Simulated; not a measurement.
# Y4Na4O7, a composed functional: a self-consistent calculation at fixed positions

Program: an electronic-structure code (development build), plane waves with its own PAW datasets. The cell is a crystal's, with a point defect. It was generated, and needn't be a real material.

## Input

Lengths are in Å, energies in eV and positions fractional. Keys for the starting density, mixing and convergence are left out.

```yaml
crystal:
  lattice:
    - [-0.08143, 6.710223, 3.380657]
    - [5.037885, -0.007121, 3.379812]
    - [5.184894, -0.004893, -3.386272]
  atoms:
    - { symbol: "Y", position: [0.635226, 0.677021, 0.08923] }
    - { symbol: "Y", position: [0.377253, 0.315247, 0.948123] }
    - { symbol: Na, position: [0.11091, 0.427579, 0.342616] }
    - { symbol: Na, position: [0.884868, 0.575789, 0.68311] }
    - { symbol: "Y", position: [0.103029, 0.923403, 0.836895] }
    - { symbol: "Y", position: [0.913799, 0.044139, 0.212113] }
    - { symbol: O, position: [0.640083, 0.905044, 0.30419] }
    - { symbol: O, position: [0.621111, 0.428991, 0.86549] }
    - { symbol: O, position: [0.37887, 0.053089, 0.732975] }
    - { symbol: O, position: [0.384555, 0.547042, 0.155156] }
    - { symbol: Na, position: [0.616745, 0.197169, 0.544257] }
    - { symbol: Na, position: [0.376723, 0.804445, 0.43819] }
    - { symbol: O, position: [0.131944, 0.15724, 0.071537] }
    - { symbol: O, position: [0.861955, 0.832136, 0.948372] }
    - { symbol: O, position: [0.876325, 0.282299, 0.432717] }
kpoints:
  mp_grid: { grid: [3, 4, 4], shift: [0.5, 0.5, 0.0] }
magnetization:
  spin_polarized: false
scf:
  occupations: { method: cold, width: 0.2336 }
  lower_state_search: "off"
hamiltonian:
  pseudopotentials: { kind: paw }
  xc: { exchange: r2scan, correlation: pbe }
basis:
  ecutwfc: 500
```

## Result

- Free energy: -25394.1365 eV per cell, -1692.9424 eV per atom (its zero depends on the PAW datasets)
- Energy extrapolated to zero smearing: -25394.1365 eV per cell
- Valence electrons: 122
- k-points at the start of the run: 24
- Spin: not polarised

Electrons near each atom are the smooth valence density's integral over a sphere (radii in Å: Y 1.40, Na 1.40, O 0.95). The spheres may overlap, only waves up to 11 Å⁻¹ are summed, and the values aren't ionic charges.

| Atom | Electrons |
|---|---|
| Y 1 | 8.93 |
| Y 2 | 8.89 |
| Na 3 | 8.41 |
| Na 4 | 8.38 |
| Y 5 | 8.88 |
| Y 6 | 8.88 |
| O 7 | 5.68 |
| O 8 | 5.68 |
| O 9 | 5.65 |
| O 10 | 5.73 |
| Na 11 | 8.39 |
| Na 12 | 8.38 |
| O 13 | 5.72 |
| O 14 | 5.71 |
| O 15 | 5.71 |

Long-wave Fourier components of the smooth valence density, as its integral over the cell times exp(-iG·r), in electrons:

| h k l | d, Å | Re | Im |
|---|---|---|---|
| 1 0 0 | 6.711 | -1.68 | 4.40 |
| 1 0 -1 | 5.248 | -1.65 | -3.07 |
| 0 0 1 | 5.246 | 7.80 | -5.82 |
| 0 1 0 | 5.160 | 3.50 | -3.12 |
| 1 1 0 | 5.153 | 0.64 | -3.98 |
| 0 1 1 | 5.110 | 0.84 | 5.19 |
| 1 -1 -1 | 4.070 | 1.23 | -3.79 |
| 1 1 1 | 4.061 | 1.41 | 1.51 |
| 2 0 -1 | 3.521 | 4.62 | -3.33 |
| 1 0 1 | 3.518 | -0.31 | -5.43 |
| 1 -1 0 | 3.495 | 7.48 | 0.44 |
| 2 1 0 | 3.489 | -6.06 | -3.03 |
| 1 1 -1 | 3.383 | 6.94 | 5.69 |
| 2 0 0 | 3.356 | 5.72 | 4.35 |

This state isn't known to be the ground state.
